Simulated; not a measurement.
# Cu5Er, r2SCAN: a self-consistent calculation at fixed positions

Program: an electronic-structure code (development build), plane waves with its own PAW datasets. The cell matches entry 1524136 of the Crystallography Open Database, at 1.021 times its volume per atom.

## Input

Lengths are in Å, energies in eV and positions fractional. Keys for the starting density, mixing and convergence are left out.

```yaml
crystal:
  lattice:
    - [0.0, 3.52566442, 3.52566442]
    - [3.52566442, 0.0, 3.52566442]
    - [3.52566442, 3.52566442, 0.0]
  atoms:
    - { symbol: Cu, position: [0.625, 0.625, 0.625], spin: 1.0 }
    - { symbol: Cu, position: [0.125, 0.625, 0.625], spin: 1.0 }
    - { symbol: Cu, position: [0.625, 0.625, 0.125], spin: 1.0 }
    - { symbol: Cu, position: [0.625, 0.125, 0.625], spin: 1.0 }
    - { symbol: Cu, position: [0.25, 0.25, 0.25], spin: 1.0 }
    - { symbol: Er, position: [0.0, 0.0, 0.0], spin: 3.0 }
kpoints:
  mp_grid: { grid: [5, 5, 5], shift: [0.0, 0.0, 0.0] }
magnetization:
  spin_polarized: true
scf:
  occupations: { method: fermi_dirac }
hamiltonian:
  pseudopotentials: { kind: paw }
  xc: r2scan
basis:
  ecutwfc: 500
```

## Result

- Free energy: -45256.7367 eV per cell, -7542.7895 eV per atom (its zero depends on the PAW datasets)
- Energy extrapolated to zero smearing: -45256.6459 eV per cell
- Valence electrons: 117
- k-points at the start of the run: 63 (the crystal's symmetry wasn't imposed)
- Spin: collinear
- Total spin moment of the cell: about 3.1 μB

Electrons near each atom are the smooth valence density's integral over a sphere (radii in Å: Cu 1.40, Er 1.40). The spheres may overlap, only waves up to 11 Å⁻¹ are summed, and the values aren't ionic charges. The spin moments are the program's own, from other spheres that don't overlap.

| Atom | Electrons | Spin moment, μB |
|---|---|---|
| Cu 1 | 18.72 | 0.01 |
| Cu 2 | 18.73 | 0.02 |
| Cu 3 | 18.73 | 0.02 |
| Cu 4 | 18.73 | 0.02 |
| Cu 5 | 18.20 | 0.01 |
| Er 6 | 19.75 | 2.96 |

Long-wave Fourier components of the smooth valence density, as its integral over the cell times exp(-iG·r), in electrons:

| h k l | d, Å | Re | Im |
|---|---|---|---|
| 0 0 1 | 4.071 | -6.09 | 6.75 |
| 0 1 0 | 4.071 | -6.09 | 6.75 |
| 1 0 0 | 4.071 | -6.09 | 6.75 |
| 1 1 1 | 4.071 | -6.09 | -6.75 |
| 0 1 1 | 3.526 | 0.21 | 0.00 |
| 1 0 1 | 3.526 | 0.21 | 0.00 |
| 1 1 0 | 3.526 | 0.21 | 0.00 |
| 0 1 -1 | 2.493 | 25.8 | 0.00 |
| 1 0 -1 | 2.493 | 25.8 | 0.00 |
| 1 1 2 | 2.493 | 25.8 | 0.00 |
| 1 -1 0 | 2.493 | 25.8 | 0.00 |
| 1 2 1 | 2.493 | 25.8 | 0.00 |
| 2 1 1 | 2.493 | 25.8 | 0.00 |
| 0 1 2 | 2.126 | 27.6 | 28.7 |

This state isn't known to be the ground state. An open f shell has many self-consistent states, and a run often ends in a higher one.
